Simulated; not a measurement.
# Pb2Br2F2, a composed functional: a self-consistent calculation at fixed positions

Program: an electronic-structure code (development build), plane waves with its own PAW datasets. The cell is disordered. It was generated, and needn't be a real material.

## Input

Lengths are in Å, energies in eV and positions fractional. Keys for the starting density, mixing and convergence are left out.

```yaml
crystal:
  lattice:
    - [6.609789, 0.216854, 0.113801]
    - [-0.653868, 4.310607, -0.134579]
    - [0.314232, 0.950486, 5.299566]
  atoms:
    - { symbol: Pb, position: [0.834935, 0.617755, 0.387819] }
    - { symbol: Pb, position: [0.516215, 0.751988, 0.886351] }
    - { symbol: Br, position: [0.027229, 0.231371, 0.981671] }
    - { symbol: Br, position: [0.288269, 0.370211, 0.486264] }
    - { symbol: F, position: [0.549306, 0.027925, 0.34561] }
    - { symbol: F, position: [0.240576, 0.896526, 0.253275] }
kpoints:
  mp_grid: { grid: [3, 4, 4], shift: [0.0, 0.5, 0.5] }
magnetization:
  spin_polarized: false
scf:
  occupations: { method: gaussian, width: 0.1075 }
  lower_state_search: "off"
hamiltonian:
  pseudopotentials: { kind: paw }
  xc: { exchange: { slater: 0.78, rpbe: 0.22 }, correlation: lyp }
basis:
  ecutwfc: 420
```

## Result

- Free energy: -30110.9596 eV per cell, -5018.4933 eV per atom (its zero depends on the PAW datasets)
- Energy extrapolated to zero smearing: -30110.9586 eV per cell
- Valence electrons: 56
- k-points at the start of the run: 24
- Spin: not polarised

Electrons near each atom are the smooth valence density's integral over a sphere (radii in Å: Pb 1.40, Br 1.40, F 0.96). The spheres may overlap, only waves up to 11 Å⁻¹ are summed, and the values aren't ionic charges.

| Atom | Electrons |
|---|---|
| Pb 1 | 11.70 |
| Pb 2 | 11.68 |
| Br 3 | 5.91 |
| Br 4 | 5.89 |
| F 5 | 6.56 |
| F 6 | 6.57 |

Long-wave Fourier components of the smooth valence density, as its integral over the cell times exp(-iG·r), in electrons:

| h k l | d, Å | Re | Im |
|---|---|---|---|
| 1 0 0 | 6.536 | -7.36 | -0.01 |
| 0 0 1 | 5.318 | -3.96 | -11.8 |
| 1 0 1 | 4.340 | -2.26 | -7.39 |
| 0 1 0 | 4.285 | 1.50 | 11.3 |
| 1 0 -1 | 3.940 | -1.84 | 1.13 |
| 1 -1 0 | 3.819 | -2.17 | 1.82 |
| 0 1 1 | 3.604 | 5.63 | -3.54 |
| 1 1 0 | 3.387 | -12.2 | -12.9 |
| 2 0 0 | 3.268 | 3.14 | 1.81 |
| 1 -1 -1 | 3.215 | 15.1 | 5.83 |
| 0 1 -1 | 3.121 | 2.62 | 6.59 |
| 1 1 1 | 3.100 | 11.1 | -6.16 |
| 1 -1 1 | 3.001 | -12.8 | 19.0 |
| 2 0 1 | 2.915 | 12.4 | 2.89 |

This state isn't known to be the ground state.
